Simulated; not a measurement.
# Mn2H8Na2, PBE: a self-consistent calculation at fixed positions

Program: an electronic-structure code (development build), plane waves with its own PAW datasets. The cell is a known structure type with other elements put in, then strained and with its atoms displaced. It was generated, and needn't be a real material.

## Input

Lengths are in Å, energies in eV and positions fractional. Keys for the starting density, mixing and convergence are left out.

```yaml
crystal:
  lattice:
    - [-0.024872, 4.974468, 0.050473]
    - [4.916122, -0.024872, 0.015699]
    - [2.428211, 2.418813, -5.419714]
  atoms:
    - { symbol: Mn, position: [0.872229, 0.628137, 0.77096] }
    - { symbol: Mn, position: [0.115319, 0.358792, 0.246737] }
    - { symbol: H, position: [0.646793, 0.329547, 0.901693] }
    - { symbol: H, position: [0.761026, 0.423602, 0.4365] }
    - { symbol: H, position: [0.93486, 0.803428, 0.91269] }
    - { symbol: H, position: [0.276889, 0.151358, 0.408428] }
    - { symbol: H, position: [0.336239, 0.671085, 0.094796] }
    - { symbol: H, position: [0.202414, 0.551397, 0.596015] }
    - { symbol: H, position: [0.016833, 0.209098, 0.096843] }
    - { symbol: H, position: [0.712261, 0.848992, 0.573379] }
    - { symbol: Na, position: [0.353112, 0.138403, 0.756836] }
    - { symbol: Na, position: [0.648438, 0.891108, 0.246627] }
kpoints:
  mp_grid: { grid: [4, 4, 4], shift: [0.5, 0.5, 0.0] }
magnetization:
  spin_polarized: false
scf:
  occupations: { method: fermi_dirac }
  lower_state_search: "off"
hamiltonian:
  pseudopotentials: { kind: paw }
  xc: pbe
basis:
  ecutwfc: 420
```

## Result

- Free energy: -10891.9195 eV per cell, -907.6600 eV per atom (its zero depends on the PAW datasets)
- Energy extrapolated to zero smearing: -10891.7419 eV per cell
- Valence electrons: 56
- k-points at the start of the run: 32
- Spin: not polarised

Electrons near each atom are the smooth valence density's integral over a sphere (radii in Å: Mn 1.40, H 0.66, Na 1.40). The spheres may overlap, only waves up to 11 Å⁻¹ are summed, and the values aren't ionic charges.

| Atom | Electrons |
|---|---|
| Mn 1 | 14.50 |
| Mn 2 | 14.51 |
| H 3 | 0.69 |
| H 4 | 0.60 |
| H 5 | 0.70 |
| H 6 | 0.67 |
| H 7 | 0.67 |
| H 8 | 0.63 |
| H 9 | 0.69 |
| H 10 | 0.62 |
| Na 11 | 8.26 |
| Na 12 | 8.29 |

Long-wave Fourier components of the smooth valence density, as its integral over the cell times exp(-iG·r), in electrons:

| h k l | d, Å | Re | Im |
|---|---|---|---|
| 0 0 1 | 5.452 | 2.33 | -0.07 |
| 1 0 0 | 4.560 | 9.64 | 1.00 |
| 0 1 0 | 4.492 | -6.70 | -1.83 |
| 1 0 1 | 4.490 | -4.43 | 0.05 |
| 0 1 1 | 4.471 | -9.75 | -0.94 |
| 1 -1 0 | 3.514 | 3.07 | 0.29 |
| 1 1 1 | 3.479 | -1.58 | -0.27 |
| 1 -1 -1 | 2.967 | -33.6 | -2.24 |
| 1 0 -1 | 2.963 | 5.77 | 1.39 |
| 1 1 0 | 2.958 | -32.8 | -0.25 |
| 1 -1 1 | 2.941 | 33.5 | -0.08 |
| 0 1 -1 | 2.932 | 6.23 | 2.38 |
| 0 1 2 | 2.913 | 3.25 | 0.57 |
| 1 1 2 | 2.908 | 32.9 | -2.24 |

This state isn't known to be the ground state.
